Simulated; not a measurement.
# Au4Ba2P7, a composed functional: a self-consistent calculation at fixed positions

Program: an electronic-structure code (development build), plane waves with its own PAW datasets. The cell is a crystal's, with a point defect. It was generated, and needn't be a real material.

## Input

Lengths are in Å, energies in eV and positions fractional. Keys for the starting density, mixing and convergence are left out.

```yaml
crystal:
  lattice:
    - [-3.253332, 4.515518, 0.158894]
    - [3.050436, 0.242312, 10.919788]
    - [3.332657, 4.57382, 0.01416]
  atoms:
    - { symbol: Au, position: [0.291684, 0.57908, 0.937486] }
    - { symbol: Au, position: [0.957775, 0.927875, 0.291526] }
    - { symbol: Au, position: [0.728531, 0.430286, 0.034763] }
    - { symbol: Au, position: [0.035582, 0.079488, 0.736197] }
    - { symbol: Ba, position: [0.134782, 0.258228, 0.117404] }
    - { symbol: Ba, position: [0.887364, 0.745944, 0.858526] }
    - { symbol: P, position: [0.109555, 0.588974, 0.429287] }
    - { symbol: P, position: [0.473386, 0.592704, 0.494524] }
    - { symbol: P, position: [0.385554, 0.901626, 0.108151] }
    - { symbol: P, position: [0.886418, 0.395137, 0.59892] }
    - { symbol: P, position: [0.521573, 0.394085, 0.511634] }
    - { symbol: P, position: [0.498347, 0.098019, 0.522447] }
    - { symbol: P, position: [0.574277, 0.086301, 0.888026] }
kpoints:
  mp_grid: { grid: [4, 2, 4], shift: [0.5, 0.0, 0.0] }
magnetization:
  spin_polarized: false
scf:
  occupations: { method: cold, width: 0.2515 }
  lower_state_search: "off"
hamiltonian:
  pseudopotentials: { kind: paw }
  xc:
    exchange: { pbe: { weight: 1.0, kappa: 0.638, mu: 0.1847 } }
    correlation: pbe
basis:
  ecutwfc: 420
```

## Result

- Free energy: -69416.6154 eV per cell, -5339.7396 eV per atom (its zero depends on the PAW datasets)
- Energy extrapolated to zero smearing: -69416.6051 eV per cell
- Valence electrons: 131
- k-points at the start of the run: 16
- Spin: not polarised

Electrons near each atom are the smooth valence density's integral over a sphere (radii in Å: Au 1.40, Ba 1.40, P 1.39). The spheres may overlap, only waves up to 11 Å⁻¹ are summed, and the values aren't ionic charges.

| Atom | Electrons |
|---|---|
| Au 1 | 17.86 |
| Au 2 | 17.76 |
| Au 3 | 17.85 |
| Au 4 | 17.85 |
| Ba 5 | 7.32 |
| Ba 6 | 7.32 |
| P 7 | 4.61 |
| P 8 | 4.73 |
| P 9 | 4.45 |
| P 10 | 4.62 |
| P 11 | 4.57 |
| P 12 | 4.37 |
| P 13 | 4.70 |

Long-wave Fourier components of the smooth valence density, as its integral over the cell times exp(-iG·r), in electrons:

| h k l | d, Å | Re | Im |
|---|---|---|---|
| 0 1 0 | 10.978 | -4.36 | -2.86 |
| 0 2 0 | 5.489 | 33.4 | -4.47 |
| 0 0 1 | 5.239 | 22.7 | 5.03 |
| 0 1 1 | 5.207 | -14.4 | -0.87 |
| 1 0 0 | 5.205 | 23.0 | -0.47 |
| 1 -1 0 | 5.068 | 19.2 | -1.39 |
| 1 0 1 | 4.542 | 2.06 | -0.89 |
| 1 1 0 | 4.407 | 31.7 | 0.47 |
| 0 1 -1 | 4.361 | -25.2 | 2.72 |
| 0 2 1 | 4.306 | 35.6 | 0.84 |
| 1 1 1 | 4.256 | 10.6 | -4.62 |
| 1 -2 0 | 4.169 | 31.7 | -1.64 |
| 1 -1 1 | 4.140 | -17.3 | 0.32 |
| 0 3 0 | 3.659 | 1.57 | -1.92 |

This state isn't known to be the ground state.
